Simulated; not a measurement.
# WCuO6C2H4, a composed functional +U: a self-consistent calculation at fixed positions

Program: an electronic-structure code (development build), plane waves with its own PAW datasets. The cell is a crystal's, with a point defect. It was generated, and needn't be a real material.

## Input

Lengths are in Å, energies in eV and positions fractional. Keys for the starting density, mixing and convergence are left out.

```yaml
crystal:
  lattice:
    - [3.261926, 0.031623, -0.000505]
    - [0.057654, 6.000296, -0.002056]
    - [-1.485559, -0.016846, 7.072456]
  atoms:
    - { symbol: W, position: [0.499223, 0.498554, 0.495754] }
    - { symbol: Cu, position: [0.496677, 0.998993, 0.501618] }
    - { symbol: O, position: [0.105243, 0.75224, 0.439531] }
    - { symbol: O, position: [0.893902, 0.253092, 0.557339] }
    - { symbol: O, position: [0.421255, 0.434615, 0.225425] }
    - { symbol: O, position: [0.574428, 0.942727, 0.77418] }
    - { symbol: O, position: [0.570292, 0.556762, 0.768888] }
    - { symbol: O, position: [0.437333, 0.067181, 0.233643] }
    - { symbol: C, position: [0.422611, 0.250971, 0.152568] }
    - { symbol: C, position: [0.584038, 0.746622, 0.853046] }
    - { symbol: H, position: [0.401466, 0.249552, 0.003918] }
    - { symbol: H, position: [0.594786, 0.750106, 0.994086] }
    - { symbol: H, position: [0.053505, 0.746227, 0.319349] }
    - { symbol: H, position: [0.94976, 0.246191, 0.681605] }
kpoints:
  mp_grid: { grid: [6, 3, 3], shift: [0.5, 0.5, 0.5] }
magnetization:
  spin_polarized: false
scf:
  occupations: { method: gaussian, width: 0.1017 }
  lower_state_search: "off"
hamiltonian:
  pseudopotentials: { kind: paw }
  xc: { exchange: r2scan, correlation: pbe }
  hubbard:
    projectors: all-electron-ortho-atomic
    sites:
      - { species: Cu, l: d, u_eff: 5.85 }
      - { species: O, l: p, u_eff: 1.43 }
total_charge: -1
basis:
  ecutwfc: 500
```

## Result

- Free energy: -20985.6921 eV per cell, -1498.9780 eV per atom (its zero depends on the PAW datasets)
- Energy extrapolated to zero smearing: -20985.6771 eV per cell
- Valence electrons: 82
- k-points at the start of the run: 27
- Spin: not polarised

Electrons near each atom are the smooth valence density's integral over a sphere (radii in Å: W 1.40, Cu 1.40, O 0.95, C 1.06, H 0.66). The spheres may overlap, only waves up to 11 Å⁻¹ are summed, and the values aren't ionic charges.

| Atom | Electrons |
|---|---|
| W 1 | 13.16 |
| Cu 2 | 19.20 |
| O 3 | 6.13 |
| O 4 | 6.11 |
| O 5 | 6.20 |
| O 6 | 5.98 |
| O 7 | 6.08 |
| O 8 | 6.08 |
| C 9 | 5.90 |
| C 10 | 5.42 |
| H 11 | 0.94 |
| H 12 | 1.00 |
| H 13 | 1.44 |
| H 14 | 1.33 |

Eigenvalues of the Hubbard occupation matrices (for one spin):

- Cu 2 3d: 0.97 0.98 0.99 0.99 1.00
- O 3 2p: 0.78 0.89 0.90
- O 4 2p: 0.77 0.88 0.90
- O 5 2p: 0.74 0.80 0.90
- O 6 2p: 0.72 0.82 0.93
- O 7 2p: 0.72 0.81 0.90
- O 8 2p: 0.74 0.80 0.93

Long-wave Fourier components of the smooth valence density, as its integral over the cell times exp(-iG·r), in electrons:

| h k l | d, Å | Re | Im |
|---|---|---|---|
| 0 0 1 | 7.072 | -32.7 | -0.28 |
| 0 1 0 | 6.000 | 5.97 | -0.58 |
| 0 1 -1 | 4.577 | 1.11 | -0.28 |
| 0 1 1 | 4.574 | -14.2 | 0.40 |
| 0 0 2 | 3.536 | 12.1 | 0.54 |
| 1 0 0 | 3.192 | -36.3 | -0.20 |
| 1 0 -1 | 3.163 | 21.9 | 0.30 |
| 0 1 -2 | 3.047 | 20.2 | 0.50 |
| 0 1 2 | 3.045 | -5.75 | 0.58 |
| 0 2 0 | 3.000 | 19.5 | 0.45 |
| 1 1 0 | 2.840 | -7.42 | 0.58 |
| 1 1 -1 | 2.820 | -11.9 | 0.59 |
| 1 -1 0 | 2.796 | -7.61 | -0.37 |
| 1 -1 -1 | 2.777 | 26.1 | 0.67 |

This state isn't known to be the ground state.
